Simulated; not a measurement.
# Ca2Ti2Si2Pb10, PBE: a self-consistent calculation at fixed positions

Program: an electronic-structure code (development build), plane waves with its own PAW datasets. The cell is a known structure type with other elements put in, at an estimated volume. It was generated, and needn't be a real material.

## Input

Lengths are in Å, energies in eV and positions fractional. Keys for the starting density, mixing and convergence are left out.

```yaml
crystal:
  lattice:
    - [4.247019, 5.64282, 0.0]
    - [4.247019, -5.64282, 0.0]
    - [3.716084, 0.0, -8.373977]
  atoms:
    - { symbol: Ca, position: [0.1675, 0.8325, 0.25] }
    - { symbol: Ca, position: [0.8325, 0.1675, 0.75] }
    - { symbol: Ti, position: [0.5, 0.5, 0.0] }
    - { symbol: Ti, position: [0.5, 0.5, 0.5] }
    - { symbol: Si, position: [0.183, 0.817, 0.75] }
    - { symbol: Si, position: [0.817, 0.183, 0.25] }
    - { symbol: Pb, position: [0.5719, 0.4281, 0.75] }
    - { symbol: Pb, position: [0.4281, 0.5719, 0.25] }
    - { symbol: Pb, position: [0.252, 0.119, 0.5896] }
    - { symbol: Pb, position: [0.881, 0.748, 0.9104] }
    - { symbol: Pb, position: [0.748, 0.881, 0.4104] }
    - { symbol: Pb, position: [0.119, 0.252, 0.0896] }
    - { symbol: Pb, position: [0.3924, 0.813, 0.8814] }
    - { symbol: Pb, position: [0.187, 0.6076, 0.6186] }
    - { symbol: Pb, position: [0.6076, 0.187, 0.1186] }
    - { symbol: Pb, position: [0.813, 0.3924, 0.3814] }
kpoints:
  mp_grid: { grid: [3, 3, 2], shift: [0.5, 0.5, 0.5] }
magnetization:
  spin_polarized: false
scf:
  occupations: { method: fermi_dirac, width: 0.0319 }
  lower_state_search: "off"
hamiltonian:
  pseudopotentials: { kind: paw }
  xc: pbe
basis:
  ecutwfc: 420
```

## Result

- Free energy: -128944.4128 eV per cell, -8059.0258 eV per atom (its zero depends on the PAW datasets)
- Energy extrapolated to zero smearing: -128944.3924 eV per cell
- Valence electrons: 192
- k-points at the start of the run: 6
- Spin: not polarised

Electrons near each atom are the smooth valence density's integral over a sphere (radii in Å: Ca 1.40, Ti 1.40, Si 1.40, Pb 1.40). The spheres may overlap, only waves up to 11 Å⁻¹ are summed, and the values aren't ionic charges.

| Atom | Electrons |
|---|---|
| Ca 1 | 8.51 |
| Ca 2 | 8.51 |
| Ti 3 | 11.62 |
| Ti 4 | 11.62 |
| Si 5 | 5.40 |
| Si 6 | 5.40 |
| Pb 7 | 12.36 |
| Pb 8 | 12.36 |
| Pb 9 | 12.47 |
| Pb 10 | 12.47 |
| Pb 11 | 12.47 |
| Pb 12 | 12.47 |
| Pb 13 | 12.47 |
| Pb 14 | 12.47 |
| Pb 15 | 12.47 |
| Pb 16 | 12.47 |

Long-wave Fourier components of the smooth valence density, as its integral over the cell times exp(-iG·r), in electrons:

| h k l | d, Å | Re | Im |
|---|---|---|---|
| 0 1 0 | 6.396 | -24.1 | 0.00 |
| 1 0 0 | 6.396 | -24.1 | 0.00 |
| 0 1 1 | 6.175 | -4.15 | 0.00 |
| 1 0 1 | 6.175 | 4.15 | 0.00 |
| 1 -1 0 | 5.643 | 13.2 | 0.00 |
| 1 -1 1 | 4.679 | 10.4 | 0.00 |
| 1 -1 -1 | 4.679 | -10.4 | 0.00 |
| 0 1 -1 | 4.420 | 12.4 | 0.00 |
| 1 0 -1 | 4.420 | -12.4 | 0.00 |
| 0 1 2 | 4.206 | -39.6 | 0.00 |
| 1 0 2 | 4.206 | -39.6 | 0.00 |
| 0 0 2 | 4.187 | 0.48 | 0.00 |
| 1 1 0 | 3.882 | 38.1 | 0.00 |
| 1 1 2 | 3.689 | -16.7 | 0.00 |

This state isn't known to be the ground state.
